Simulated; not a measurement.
# Hf2Zn4, a composed functional: a self-consistent calculation at fixed positions

Program: an electronic-structure code (development build), plane waves with its own PAW datasets. The cell is a known structure type with other elements put in, then strained and with its atoms displaced. It was generated, and needn't be a real material.

## Input

Lengths are in Å, energies in eV and positions fractional. Keys for the starting density, mixing and convergence are left out.

```yaml
crystal:
  lattice:
    - [0.014741, 3.739591, 3.775983]
    - [3.660239, 0.119523, 3.671201]
    - [3.741464, 3.716034, 0.038298]
  atoms:
    - { symbol: Hf, position: [0.025123, 0.960173, 0.997079] }
    - { symbol: Hf, position: [0.249928, 0.243579, 0.263696] }
    - { symbol: Zn, position: [0.631659, 0.631005, 0.603887] }
    - { symbol: Zn, position: [0.100664, 0.595852, 0.644245] }
    - { symbol: Zn, position: [0.605718, 0.637336, 0.09312] }
    - { symbol: Zn, position: [0.648732, 0.117635, 0.657266] }
kpoints:
  mp_grid: { grid: [4, 4, 4], shift: [0.0, 0.5, 0.5] }
magnetization:
  spin_polarized: false
scf:
  occupations: { method: fermi_dirac }
  lower_state_search: "off"
hamiltonian:
  pseudopotentials: { kind: paw }
  xc: { exchange: r2scan, correlation: pbesol }
basis:
  ecutwfc: 500
```

## Result

- Free energy: -44813.2290 eV per cell, -7468.8715 eV per atom (its zero depends on the PAW datasets)
- Energy extrapolated to zero smearing: -44813.1441 eV per cell
- Valence electrons: 100
- k-points at the start of the run: 32
- Spin: not polarised

Electrons near each atom are the smooth valence density's integral over a sphere (radii in Å: Hf 1.40, Zn 1.40). The spheres may overlap, only waves up to 11 Å⁻¹ are summed, and the values aren't ionic charges.

| Atom | Electrons |
|---|---|
| Hf 1 | 23.89 |
| Hf 2 | 23.88 |
| Zn 3 | 11.55 |
| Zn 4 | 11.53 |
| Zn 5 | 11.54 |
| Zn 6 | 11.55 |

Long-wave Fourier components of the smooth valence density, as its integral over the cell times exp(-iG·r), in electrons:

| h k l | d, Å | Re | Im |
|---|---|---|---|
| 1 1 1 | 4.325 | 9.15 | 9.19 |
| 1 0 0 | 4.301 | 8.25 | -8.69 |
| 0 0 1 | 4.265 | 7.89 | -3.76 |
| 0 1 0 | 4.141 | 6.93 | -1.87 |
| 1 1 0 | 3.702 | -2.54 | 0.46 |
| 0 1 1 | 3.692 | 1.13 | 5.99 |
| 1 0 1 | 3.665 | -5.77 | -0.91 |
| 2 1 1 | 2.657 | 30.8 | -5.06 |
| 1 0 -1 | 2.639 | 31.4 | -3.88 |
| 1 1 2 | 2.636 | 31.1 | -7.98 |
| 1 2 1 | 2.590 | 29.6 | 11.6 |
| 1 -1 0 | 2.567 | 29.5 | -3.50 |
| 0 1 -1 | 2.555 | 30.2 | 6.67 |
| 2 1 0 | 2.260 | 18.8 | 26.1 |

This state isn't known to be the ground state.
